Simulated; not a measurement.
# SmBa2PO6, a composed functional: a self-consistent calculation at fixed positions

Program: an electronic-structure code (development build), plane waves with its own PAW datasets. The cell is a known structure type with other elements put in, at an estimated volume. It was generated, and needn't be a real material.

## Input

Lengths are in Å, energies in eV and positions fractional. Keys for the starting density, mixing and convergence are left out.

```yaml
crystal:
  lattice:
    - [0.0, 4.222658, 4.222658]
    - [4.222658, 0.0, 4.222658]
    - [4.222658, 4.222658, 0.0]
  atoms:
    - { symbol: Sm, position: [0.5, 0.5, 0.5] }
    - { symbol: Ba, position: [0.25, 0.25, 0.25] }
    - { symbol: Ba, position: [0.75, 0.75, 0.75] }
    - { symbol: P, position: [0.0, 0.0, 0.0] }
    - { symbol: O, position: [0.765, 0.235, 0.235] }
    - { symbol: O, position: [0.235, 0.765, 0.235] }
    - { symbol: O, position: [0.235, 0.765, 0.765] }
    - { symbol: O, position: [0.765, 0.235, 0.765] }
    - { symbol: O, position: [0.235, 0.235, 0.765] }
    - { symbol: O, position: [0.765, 0.765, 0.235] }
kpoints:
  mp_grid: { grid: [4, 4, 4], shift: [0.0, 0.0, 0.0] }
magnetization:
  spin_polarized: false
scf:
  occupations: { method: fermi_dirac }
  lower_state_search: "off"
hamiltonian:
  pseudopotentials: { kind: paw }
  xc:
    exchange: { pbe: { weight: 1.0, kappa: 0.967, mu: 0.2115 } }
    correlation: pbesol
basis:
  ecutwfc: 420
```

## Result

- Free energy: -24336.5794 eV per cell, -2433.6579 eV per atom (its zero depends on the PAW datasets)
- Energy extrapolated to zero smearing: -24336.2490 eV per cell
- Valence electrons: 77
- k-points at the start of the run: 8
- Spin: not polarised

Electrons near each atom are the smooth valence density's integral over a sphere (radii in Å: Sm 1.40, Ba 1.40, P 1.39, O 0.95). The spheres may overlap, only waves up to 11 Å⁻¹ are summed, and the values aren't ionic charges.

| Atom | Electrons |
|---|---|
| Sm 1 | 13.99 |
| Ba 2 | 7.35 |
| Ba 3 | 7.35 |
| P 4 | 4.99 |
| O 5 | 5.62 |
| O 6 | 5.62 |
| O 7 | 5.62 |
| O 8 | 5.62 |
| O 9 | 5.62 |
| O 10 | 5.62 |

Long-wave Fourier components of the smooth valence density, as its integral over the cell times exp(-iG·r), in electrons:

| h k l | d, Å | Re | Im |
|---|---|---|---|
| 0 0 1 | 4.876 | -5.99 | 0.00 |
| 0 1 0 | 4.876 | -5.99 | 0.00 |
| 1 0 0 | 4.876 | -5.99 | 0.00 |
| 1 1 1 | 4.876 | -5.99 | 0.00 |
| 0 1 1 | 4.223 | 13.5 | 0.00 |
| 1 0 1 | 4.223 | 13.5 | 0.00 |
| 1 1 0 | 4.223 | 13.5 | 0.00 |
| 0 1 -1 | 2.986 | 8.14 | 0.00 |
| 1 0 -1 | 2.986 | 8.14 | 0.00 |
| 1 1 2 | 2.986 | 8.14 | 0.00 |
| 1 2 1 | 2.986 | 8.14 | 0.00 |
| 1 -1 0 | 2.986 | 8.14 | 0.00 |
| 2 1 1 | 2.986 | 8.14 | 0.00 |
| 0 1 2 | 2.546 | -7.02 | 0.00 |

This state isn't known to be the ground state.
